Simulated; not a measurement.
# TmSe, PBE +U: a self-consistent calculation at fixed positions

Program: an electronic-structure code (development build), plane waves with its own PAW datasets. The cell is a crystal's, with a point defect. It was generated, and needn't be a real material.

## Input

Lengths are in Å, energies in eV and positions fractional. Keys for the starting density, mixing and convergence are left out.

```yaml
crystal:
  lattice:
    - [0.02335, 2.855951, 2.829988]
    - [2.759098, 0.026022, 2.827316]
    - [2.780066, 2.874247, 0.005054]
  atoms:
    - { symbol: Tm, position: [0.997698, 0.028746, 0.017374], spin: 2.0 }
    - { symbol: Se, position: [0.494977, 0.508211, 0.462863] }
kpoints:
  mp_grid: { grid: [6, 6, 6], shift: [0.0, 0.5, 0.5] }
magnetization:
  spin_polarized: true
scf:
  occupations: { method: fermi_dirac }
hamiltonian:
  pseudopotentials: { kind: paw }
  xc: pbe
  hubbard:
    projectors: all-electron-ortho-atomic
    sites: [{ species: Tm, l: f, u: 3.33, j: 0.53 }]
basis:
  ecutwfc: 420
```

## Result

- Free energy: -18383.7766 eV per cell, -9191.8883 eV per atom (its zero depends on the PAW datasets)
- Energy extrapolated to zero smearing: -18383.7556 eV per cell
- Valence electrons: 39
- k-points at the start of the run: 108
- Spin: collinear
- Total spin moment of the cell: about 1.1 μB

Electrons near each atom are the smooth valence density's integral over a sphere (radii in Å: Tm 1.40, Se 1.40). The spheres may overlap, only waves up to 11 Å⁻¹ are summed, and the values aren't ionic charges. The spin moments are the program's own, from other spheres that don't overlap.

| Atom | Electrons | Spin moment, μB |
|---|---|---|
| Tm 1 | 21.03 | 1.13 |
| Se 2 | 15.31 | 0.00 |

Eigenvalues of the Hubbard occupation matrices (spin up; spin down):

- Tm 1 4f: 0.99 0.99 0.99 0.99 0.99 0.99 1.00; 0.00 0.94 0.95 0.95 0.99 0.99 0.99

Long-wave Fourier components of the smooth valence density, as the integral over the cell of the density times exp(-iG·r), in electrons:

| h k l | d, Å | Re | Im |
|---|---|---|---|
| 1 1 1 | 3.267 | 4.68 | -6.99 |
| 0 0 1 | 3.259 | 5.25 | -4.49 |
| 1 0 0 | 3.231 | 5.03 | -0.12 |
| 0 1 0 | 3.227 | 4.77 | -2.38 |
| 1 0 1 | 2.852 | 25.5 | 1.32 |
| 1 1 0 | 2.826 | 25.6 | -2.74 |
| 0 1 1 | 2.758 | 24.6 | -2.42 |
| 2 1 1 | 2.010 | 18.9 | -1.13 |
| 0 1 -1 | 2.005 | 19.1 | -3.03 |
| 1 1 2 | 1.998 | 17.8 | -1.02 |
| 1 2 1 | 1.974 | 17.9 | -3.83 |
| 1 0 -1 | 1.973 | 18.9 | -0.12 |
| 1 -1 0 | 1.967 | 18.8 | 2.85 |
| 2 1 2 | 1.722 | 3.42 | -6.63 |

This state isn't known to be the ground state. An open f shell has many self-consistent states, and a run often ends in a higher one.
